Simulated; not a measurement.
# NiTe3C4, r2SCAN +U: a self-consistent calculation at fixed positions

Program: an electronic-structure code (development build), plane waves with its own PAW datasets. The cell is a known structure type with other elements put in, at an estimated volume. It was generated, and needn't be a real material.

## Input

Lengths are in Å, energies in eV and positions fractional. Keys for the starting density, mixing and convergence are left out.

```yaml
crystal:
  lattice:
    - [0.0, 4.937663, 0.0]
    - [3.831373, 0.0, 0.0]
    - [1.915687, 2.468831, -6.770378]
  atoms:
    - { symbol: Ni, position: [0.0, 0.5, 0.0] }
    - { symbol: Te, position: [0.5, 0.0, 0.0] }
    - { symbol: Te, position: [0.81199, 0.81199, 0.37602] }
    - { symbol: Te, position: [0.18801, 0.18801, 0.62398] }
    - { symbol: C, position: [0.45864, 0.62484, 0.75032] }
    - { symbol: C, position: [0.79104, 0.62484, 0.75032] }
    - { symbol: C, position: [0.54136, 0.37516, 0.24968] }
    - { symbol: C, position: [0.20896, 0.37516, 0.24968] }
kpoints:
  mp_grid: { grid: [4, 5, 3], shift: [0.0, 0.0, 0.0] }
magnetization:
  spin_polarized: false
scf:
  occupations: { method: tetrahedron }
  lower_state_search: "off"
hamiltonian:
  pseudopotentials: { kind: paw }
  xc: r2scan
  hubbard:
    projectors: all-electron-ortho-atomic
    sites: [{ species: Te, l: p, u_eff: 7.93 }]
basis:
  ecutwfc: 500
```

## Result

- Free energy: -27803.1719 eV per cell, -3475.3965 eV per atom (its zero depends on the PAW datasets)
- Valence electrons: 82
- k-points at the start of the run: 31
- Spin: not polarised

Electrons near each atom are the smooth valence density's integral over a sphere (radii in Å: Ni 1.38, Te 1.40, C 1.06). The spheres may overlap, only waves up to 11 Å⁻¹ are summed, and the values aren't ionic charges.

| Atom | Electrons |
|---|---|
| Ni 1 | 17.25 |
| Te 2 | 13.94 |
| Te 3 | 13.93 |
| Te 4 | 13.93 |
| C 5 | 3.52 |
| C 6 | 3.52 |
| C 7 | 3.52 |
| C 8 | 3.52 |

Eigenvalues of the Hubbard occupation matrices (for one spin):

- Te 2 5p: 0.41 0.42 0.84
- Te 3 5p: 0.35 0.67 0.72
- Te 4 5p: 0.35 0.67 0.72

Long-wave Fourier components of the smooth valence density, as its integral over the cell times exp(-iG·r), in electrons:

| h k l | d, Å | Re | Im |
|---|---|---|---|
| 0 0 1 | 6.770 | 10.9 | 0.00 |
| 1 0 0 | 4.639 | 8.49 | 0.00 |
| 1 0 1 | 4.639 | 8.48 | 0.00 |
| 0 1 0 | 3.687 | -3.25 | 0.00 |
| 0 1 1 | 3.687 | -3.43 | 0.00 |
| 0 0 2 | 3.385 | 14.8 | 0.00 |
| 1 0 -1 | 3.331 | -11.1 | 0.00 |
| 1 0 2 | 3.331 | -11.1 | 0.00 |
| 1 1 1 | 3.027 | 0.09 | 0.00 |
| 1 -1 0 | 3.027 | 0.12 | 0.00 |
| 0 1 2 | 2.921 | -14.7 | 0.00 |
| 0 1 -1 | 2.921 | -15.1 | 0.00 |
| 1 1 0 | 2.763 | -34.1 | 0.00 |
| 1 1 2 | 2.763 | -33.9 | 0.00 |

This state isn't known to be the ground state.
